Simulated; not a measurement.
# EuNbO3, PBE: a self-consistent calculation at fixed positions

Program: an electronic-structure code (development build), plane waves with its own PAW datasets. The cell matches entry 1561463 of the Crystallography Open Database, at 0.980 times its volume per atom.

## Input

Lengths are in Å, energies in eV and positions fractional. Keys for the starting density, mixing and convergence are left out.

```yaml
crystal:
  lattice:
    - [4.00017, 0.0, 0.0]
    - [0.0, 4.00017, 0.0]
    - [0.0, 0.0, 4.00017]
  atoms:
    - { symbol: Eu, position: [0.5, 0.5, 0.5] }
    - { symbol: Nb, position: [0.0, 0.0, 0.0] }
    - { symbol: O, position: [0.5, 0.0, 0.0] }
    - { symbol: O, position: [0.0, 0.5, 0.0] }
    - { symbol: O, position: [0.0, 0.0, 0.5] }
kpoints:
  mp_grid: { grid: [5, 5, 5], shift: [0.5, 0.5, 0.5] }
magnetization:
  spin_polarized: false
scf:
  occupations: { method: fermi_dirac }
  lower_state_search: "off"
hamiltonian:
  pseudopotentials: { kind: paw }
  xc: pbe
basis:
  ecutwfc: 420
```

## Result

- Free energy: -15020.6760 eV per cell, -3004.1352 eV per atom (its zero depends on the PAW datasets)
- Energy extrapolated to zero smearing: -15020.2760 eV per cell
- Valence electrons: 48
- k-points at the start of the run: 10
- Spin: not polarised

Electrons near each atom are the smooth valence density's integral over a sphere (radii in Å: Eu 1.40, Nb 1.40, O 0.95). The spheres may overlap, only waves up to 11 Å⁻¹ are summed, and the values aren't ionic charges.

| Atom | Electrons |
|---|---|
| Eu 1 | 14.75 |
| Nb 2 | 12.21 |
| O 3 | 5.77 |
| O 4 | 5.77 |
| O 5 | 5.77 |

Long-wave Fourier components of the smooth valence density, as its integral over the cell times exp(-iG·r), in electrons:

| h k l | d, Å | Re | Im |
|---|---|---|---|
| 0 0 1 | 4.000 | 1.89 | 0.00 |
| 0 1 0 | 4.000 | 1.89 | 0.00 |
| 1 0 0 | 4.000 | 1.89 | 0.00 |
| 0 1 1 | 2.829 | 11.2 | 0.00 |
| 0 1 -1 | 2.829 | 11.2 | 0.00 |
| 1 0 1 | 2.829 | 11.2 | 0.00 |
| 1 0 -1 | 2.829 | 11.2 | 0.00 |
| 1 1 0 | 2.829 | 11.2 | 0.00 |
| 1 -1 0 | 2.829 | 11.2 | 0.00 |
| 1 1 1 | 2.309 | -13.5 | 0.00 |
| 1 1 -1 | 2.309 | -13.5 | 0.00 |
| 1 -1 1 | 2.309 | -13.5 | 0.00 |
| 1 -1 -1 | 2.309 | -13.5 | 0.00 |
| 0 0 2 | 2.000 | 18.8 | 0.00 |

This state isn't known to be the ground state.
